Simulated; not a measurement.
# Yb2P4Ni4, PBE: a self-consistent calculation at fixed positions

Program: an electronic-structure code (development build), plane waves with its own PAW datasets. The cell is strained, with displaced atoms. It was generated, and needn't be a real material.

## Input

Lengths are in Å, energies in eV and positions fractional. Keys for the starting density, mixing and convergence are left out.

```yaml
crystal:
  lattice:
    - [-1.97462, 1.930532, 4.769957]
    - [3.89524, 0.020642, -0.030684]
    - [2.015904, 5.800729, -4.75674]
  atoms:
    - { symbol: Yb, position: [0.993424, 0.016917, 0.996909] }
    - { symbol: Yb, position: [0.478599, 0.964279, 0.470339] }
    - { symbol: P, position: [0.069153, 0.346327, 0.331384] }
    - { symbol: P, position: [0.523365, 0.36859, 0.781302] }
    - { symbol: P, position: [0.440948, 0.586794, 0.204069] }
    - { symbol: P, position: [0.952683, 0.617368, 0.675484] }
    - { symbol: Ni, position: [0.144977, 0.197807, 0.626692] }
    - { symbol: Ni, position: [0.625837, 0.240703, 0.142599] }
    - { symbol: Ni, position: [0.402658, 0.785449, 0.859273] }
    - { symbol: Ni, position: [0.902377, 0.751879, 0.387944] }
kpoints:
  mp_grid: { grid: [4, 5, 3], shift: [0.0, 0.5, 0.0] }
magnetization:
  spin_polarized: false
scf:
  occupations: { method: fermi_dirac }
  lower_state_search: "off"
hamiltonian:
  pseudopotentials: { kind: paw }
  xc: pbe
basis:
  ecutwfc: 420
```

## Result

- Free energy: -53979.4715 eV per cell, -5397.9471 eV per atom (its zero depends on the PAW datasets)
- Energy extrapolated to zero smearing: -53979.3462 eV per cell
- Valence electrons: 140
- k-points at the start of the run: 31
- Spin: not polarised

Electrons near each atom are the smooth valence density's integral over a sphere (radii in Å: Yb 1.40, P 1.39, Ni 1.38). The spheres may overlap, only waves up to 11 Å⁻¹ are summed, and the values aren't ionic charges.

| Atom | Electrons |
|---|---|
| Yb 1 | 22.09 |
| Yb 2 | 22.26 |
| P 3 | 5.23 |
| P 4 | 5.38 |
| P 5 | 4.96 |
| P 6 | 5.12 |
| Ni 7 | 18.69 |
| Ni 8 | 17.99 |
| Ni 9 | 18.16 |
| Ni 10 | 18.38 |

Long-wave Fourier components of the smooth valence density, as its integral over the cell times exp(-iG·r), in electrons:

| h k l | d, Å | Re | Im |
|---|---|---|---|
| 0 0 1 | 7.152 | -5.03 | -2.48 |
| 1 0 0 | 4.908 | -1.58 | -4.33 |
| 1 0 -1 | 4.751 | -23.4 | 5.35 |
| 1 -1 -1 | 3.624 | 25.3 | -0.47 |
| 1 0 1 | 3.585 | 28.1 | 7.09 |
| 0 1 0 | 3.584 | 37.7 | 1.66 |
| 0 0 2 | 3.576 | 23.8 | 6.92 |
| 0 1 1 | 3.428 | -2.18 | -4.93 |
| 1 -1 0 | 3.417 | 1.54 | -2.47 |
| 1 0 -2 | 3.406 | 8.99 | 4.24 |
| 1 -1 -2 | 3.075 | 9.74 | 12.5 |
| 0 1 -1 | 3.019 | 2.59 | -8.76 |
| 0 1 2 | 2.758 | -17.3 | 9.42 |
| 1 -1 1 | 2.729 | -14.0 | 12.9 |

This state isn't known to be the ground state.
